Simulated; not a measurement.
# NiSe2, PBEsol +U with spin-orbit coupling: a self-consistent calculation at fixed positions

Program: an electronic-structure code (development build), plane waves with its own PAW datasets. The cell is a known structure type with other elements put in, at an estimated volume. It was generated, and needn't be a real material.

## Input

Lengths are in Å, energies in eV and positions fractional. Keys for the starting density, mixing and convergence are left out.

```yaml
crystal:
  lattice:
    - [3.50709, 0.0, 0.0]
    - [-1.753545, 3.037234, 0.0]
    - [0.0, 0.0, 5.954913]
  atoms:
    - { symbol: Ni, position: [0.0, 0.0, 0.0], spin: 2, spin_axis: [0.0, 0.0, 1.0] }
    - { symbol: Se, position: [0.3333, 0.6667, 0.2552] }
    - { symbol: Se, position: [0.6667, 0.3333, 0.7448] }
kpoints:
  mp_grid: { grid: [6, 6, 3], shift: [0.0, 0.0, 0.5] }
magnetization:
  noncollinear: true
  spin_orbit: true
scf:
  occupations: { method: fermi_dirac }
hamiltonian:
  pseudopotentials: { kind: paw_fr }
  xc: pbesol
  hubbard:
    projectors: all-electron-ortho-atomic
    sites: [{ species: Ni, l: d, u_eff: 2.18 }]
basis:
  ecutwfc: 420
```

## Result

- Free energy: -16653.1717 eV per cell, -5551.0572 eV per atom (its zero depends on the PAW datasets)
- Energy extrapolated to zero smearing: -16653.1367 eV per cell
- Valence electrons: 50
- k-points at the start of the run: 34
- Spin: spinor wavefunctions, with every site's spin moment under 0.01 μB

Electrons near each atom are the smooth valence density's integral over a sphere (radii in Å: Ni 1.38, Se 1.40). The spheres may overlap, only waves up to 11 Å⁻¹ are summed, and the values aren't ionic charges.

| Atom | Electrons |
|---|---|
| Ni 1 | 17.56 |
| Se 2 | 14.78 |
| Se 3 | 14.78 |

Eigenvalues of the Hubbard occupation matrices (spin and orbital together):

- Ni 1 3d: 0.71 0.71 0.72 0.72 0.98 0.98 0.98 0.98 0.98 0.98

Long-wave Fourier components of the smooth valence density, as the integral over the cell of the density times exp(-iG·r), in electrons:

| h k l | d, Å | Re | Im |
|---|---|---|---|
| 0 0 1 | 5.955 | 15.7 | 0.00 |
| 0 1 0 | 3.037 | 2.76 | 0.00 |
| 1 0 0 | 3.037 | 2.76 | 0.00 |
| 1 -1 0 | 3.037 | 2.75 | 0.00 |
| 0 0 2 | 2.978 | -7.92 | 0.00 |
| 0 1 1 | 2.706 | 30.6 | 0.00 |
| 0 1 -1 | 2.706 | -4.25 | 0.00 |
| 1 0 1 | 2.706 | -4.25 | 0.00 |
| 1 0 -1 | 2.706 | 30.6 | 0.00 |
| 1 -1 1 | 2.706 | 30.6 | 0.00 |
| 1 -1 -1 | 2.706 | -4.25 | 0.00 |
| 0 1 2 | 2.126 | 18.2 | 0.00 |
| 0 1 -2 | 2.126 | 20.1 | 0.00 |
| 1 0 2 | 2.126 | 20.1 | 0.00 |

This state isn't known to be the ground state.
